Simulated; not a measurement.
# F6MnRb2Na, PBE: a self-consistent calculation at fixed positions

Program: an electronic-structure code (development build), plane waves with its own PAW datasets. The cell matches entry 1532271 of the Crystallography Open Database, at 0.980 times its volume per atom.

## Input

Lengths are in Å, energies in eV and positions fractional. Keys for the starting density, mixing and convergence are left out.

```yaml
crystal:
  lattice:
    - [0.0, 5.875919, 0.0]
    - [5.875919, 0.0, 0.0]
    - [2.93796, 2.93796, -4.301391]
  atoms:
    - { symbol: F, position: [0.231, 0.231, 0.538] }
    - { symbol: F, position: [0.769, 0.769, 0.462] }
    - { symbol: Mn, position: [0.0, 0.0, 0.0] }
    - { symbol: Rb, position: [0.75, 0.25, 0.5] }
    - { symbol: Rb, position: [0.25, 0.75, 0.5] }
    - { symbol: F, position: [0.221, 0.221, 0.0] }
    - { symbol: F, position: [0.221, 0.779, 0.0] }
    - { symbol: F, position: [0.779, 0.779, 0.0] }
    - { symbol: F, position: [0.779, 0.221, 0.0] }
    - { symbol: Na, position: [0.5, 0.5, 0.0] }
kpoints:
  mp_grid: { grid: [4, 4, 4], shift: [0.0, 0.0, 0.5] }
magnetization:
  spin_polarized: false
scf:
  occupations: { method: fermi_dirac }
  lower_state_search: "off"
hamiltonian:
  pseudopotentials: { kind: paw }
  xc: pbe
basis:
  ecutwfc: 420
```

## Result

- Free energy: -16778.9606 eV per cell, -1677.8961 eV per atom (its zero depends on the PAW datasets)
- Energy extrapolated to zero smearing: -16778.7746 eV per cell
- Valence electrons: 84
- k-points at the start of the run: 11
- Spin: not polarised

Electrons near each atom are the smooth valence density's integral over a sphere (radii in Å: F 0.96, Mn 1.40, Rb 1.40, Na 1.40). The spheres may overlap, only waves up to 11 Å⁻¹ are summed, and the values aren't ionic charges.

| Atom | Electrons |
|---|---|
| F 1 | 6.70 |
| F 2 | 6.70 |
| Mn 3 | 15.88 |
| Rb 4 | 7.47 |
| Rb 5 | 7.47 |
| F 6 | 6.74 |
| F 7 | 6.74 |
| F 8 | 6.74 |
| F 9 | 6.74 |
| Na 10 | 8.37 |

Long-wave Fourier components of the smooth valence density, as the integral over the cell of the density times exp(-iG·r), in electrons:

| h k l | d, Å | Re | Im |
|---|---|---|---|
| 0 1 0 | 4.852 | 11.1 | 0.00 |
| 1 0 0 | 4.852 | 11.1 | 0.00 |
| 0 1 1 | 4.852 | 11.1 | 0.00 |
| 1 0 1 | 4.852 | 11.1 | 0.00 |
| 0 0 1 | 4.301 | 20.6 | 0.00 |
| 1 -1 0 | 4.155 | 21.1 | 0.00 |
| 1 1 1 | 4.155 | 21.1 | 0.00 |
| 1 1 0 | 2.988 | 15.2 | 0.00 |
| 1 1 2 | 2.988 | 15.2 | 0.00 |
| 1 -1 1 | 2.988 | 15.2 | 0.00 |
| 1 -1 -1 | 2.988 | 15.2 | 0.00 |
| 0 2 1 | 2.938 | 15.4 | 0.00 |
| 2 0 1 | 2.938 | 15.4 | 0.00 |
| 0 1 2 | 2.577 | 3.18 | 0.00 |

This state isn't known to be the ground state. Spin polarisation was switched off, and a magnetic state may lie much lower.
